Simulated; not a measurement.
# Mo2Ir2Re, r2SCAN: a self-consistent calculation at fixed positions

Program: an electronic-structure code (development build), plane waves with its own PAW datasets. The cell is a known structure type with other elements put in, at an estimated volume. It was generated, and needn't be a real material.

## Input

Lengths are in Å, energies in eV and positions fractional. Keys for the starting density, mixing and convergence are left out.

```yaml
crystal:
  lattice:
    - [0.0, 3.877404, 0.0]
    - [3.877404, 0.0, 0.0]
    - [1.938702, 1.938702, -4.655859]
  atoms:
    - { symbol: Mo, position: [0.375, 0.375, 0.25] }
    - { symbol: Mo, position: [0.625, 0.625, 0.75] }
    - { symbol: Ir, position: [0.75, 0.25, 0.5] }
    - { symbol: Ir, position: [0.25, 0.75, 0.5] }
    - { symbol: Re, position: [0.0, 0.0, 0.0] }
kpoints:
  mp_grid: { grid: [5, 5, 4], shift: [0.0, 0.0, 0.5] }
magnetization:
  spin_polarized: false
scf:
  occupations: { method: gaussian, width: 0.2826 }
  lower_state_search: "off"
hamiltonian:
  pseudopotentials: { kind: paw }
  xc: r2scan
basis:
  ecutwfc: 500
```

## Result

- Free energy: -44703.6337 eV per cell, -8940.7267 eV per atom (its zero depends on the PAW datasets)
- Energy extrapolated to zero smearing: -44703.5204 eV per cell
- Valence electrons: 77
- k-points at the start of the run: 30
- Spin: not polarised

Electrons near each atom are the smooth valence density's integral over a sphere (radii in Å: Mo 1.40, Ir 1.40, Re 1.40). The spheres may overlap, only waves up to 11 Å⁻¹ are summed, and the values aren't ionic charges.

| Atom | Electrons |
|---|---|
| Mo 1 | 14.21 |
| Mo 2 | 14.21 |
| Ir 3 | 17.22 |
| Ir 4 | 17.22 |
| Re 5 | 13.50 |

Long-wave Fourier components of the smooth valence density, as its integral over the cell times exp(-iG·r), in electrons:

| h k l | d, Å | Re | Im |
|---|---|---|---|
| 0 0 1 | 4.656 | -15.3 | 0.00 |
| 0 1 0 | 3.579 | -3.21 | 0.00 |
| 0 1 1 | 3.579 | -3.21 | 0.00 |
| 1 0 0 | 3.579 | -3.21 | 0.00 |
| 1 0 1 | 3.579 | -3.21 | 0.00 |
| 1 1 1 | 2.742 | 3.33 | 0.00 |
| 1 -1 0 | 2.742 | 3.33 | 0.00 |
| 0 1 2 | 2.423 | 14.7 | 0.00 |
| 0 1 -1 | 2.423 | 14.7 | 0.00 |
| 1 0 2 | 2.423 | 14.7 | 0.00 |
| 1 0 -1 | 2.423 | 14.7 | 0.00 |
| 1 1 0 | 2.362 | 21.0 | 0.00 |
| 1 1 2 | 2.362 | 21.0 | 0.00 |
| 1 -1 1 | 2.362 | 21.0 | 0.00 |

This state isn't known to be the ground state.
